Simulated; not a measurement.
# Cd6Lu2, a composed functional: a self-consistent calculation at fixed positions

Program: an electronic-structure code (development build), plane waves with its own PAW datasets. The cell is strained, with displaced atoms. It was generated, and needn't be a real material.

## Input

Lengths are in Å, energies in eV and positions fractional. Keys for the starting density, mixing and convergence are left out.

```yaml
crystal:
  lattice:
    - [3.555359, 5.228691, -0.003316]
    - [3.550403, -5.225326, 0.003656]
    - [-0.000227, 0.003163, -4.745431]
  atoms:
    - { symbol: Cd, position: [0.30753, 0.122536, 0.738392] }
    - { symbol: Cd, position: [0.683905, 0.888851, 0.233506] }
    - { symbol: Cd, position: [0.117763, 0.31303, 0.238022] }
    - { symbol: Cd, position: [0.9, 0.716667, 0.744953] }
    - { symbol: Lu, position: [0.380591, 0.637661, 0.738824] }
    - { symbol: Lu, position: [0.627587, 0.370452, 0.246821] }
    - { symbol: Cd, position: [0.835454, 0.185851, 0.722902] }
    - { symbol: Cd, position: [0.183215, 0.815249, 0.227249] }
kpoints:
  mp_grid: { grid: [2, 2, 3], shift: [0, 0, 0] }
magnetization:
  spin_polarized: false
scf:
  occupations: { method: fermi_dirac }
hamiltonian:
  pseudopotentials: { kind: paw }
  xc: { preset: r2scan0, exx: 0.115 }
basis:
  ecutwfc: 500
```

## Result

The hybrid ran on the mesh above. Its free energy and density were then corrected to a 3×3×4 mesh, by adding the change that an r2SCAN run showed between the two meshes.

- Free energy: -79093.2693 eV per cell, -9886.6587 eV per atom (its zero depends on the PAW datasets)
- Valence electrons: 170
- k-points at the start of the run: 8
- Spin: not polarised

Electrons near each atom are the smooth valence density's integral over a sphere (radii in Å: Cd 1.40, Lu 1.40). The spheres may overlap, only waves up to 11 Å⁻¹ are summed, and the values aren't ionic charges.

| Atom | Electrons |
|---|---|
| Cd 1 | 18.87 |
| Cd 2 | 18.87 |
| Cd 3 | 18.86 |
| Cd 4 | 18.85 |
| Lu 5 | 22.79 |
| Lu 6 | 22.76 |
| Cd 7 | 18.83 |
| Cd 8 | 18.85 |

Long-wave Fourier components of the smooth valence density, as its integral over the cell times exp(-iG·r), in electrons:

| h k l | d, Å | Re | Im |
|---|---|---|---|
| 1 0 0 | 5.879 | -1.24 | -2.05 |
| 0 1 0 | 5.874 | 0.29 | 0.75 |
| 1 -1 0 | 5.227 | 0.78 | 2.43 |
| 0 0 1 | 4.745 | -0.27 | -0.02 |
| 1 0 1 | 3.694 | 9.34 | 1.11 |
| 0 1 -1 | 3.693 | 9.79 | 0.72 |
| 1 0 -1 | 3.692 | -8.34 | -4.31 |
| 0 1 1 | 3.690 | -8.74 | 5.94 |
| 1 1 0 | 3.553 | 15.4 | 0.19 |
| 1 -1 1 | 3.516 | -4.16 | 2.79 |
| 1 -1 -1 | 3.511 | 4.72 | -5.40 |
| 2 -1 0 | 3.130 | -4.77 | -0.51 |
| 1 -2 0 | 3.127 | -2.69 | 0.85 |
| 2 0 0 | 2.940 | -28.3 | 0.15 |

This state isn't known to be the ground state.
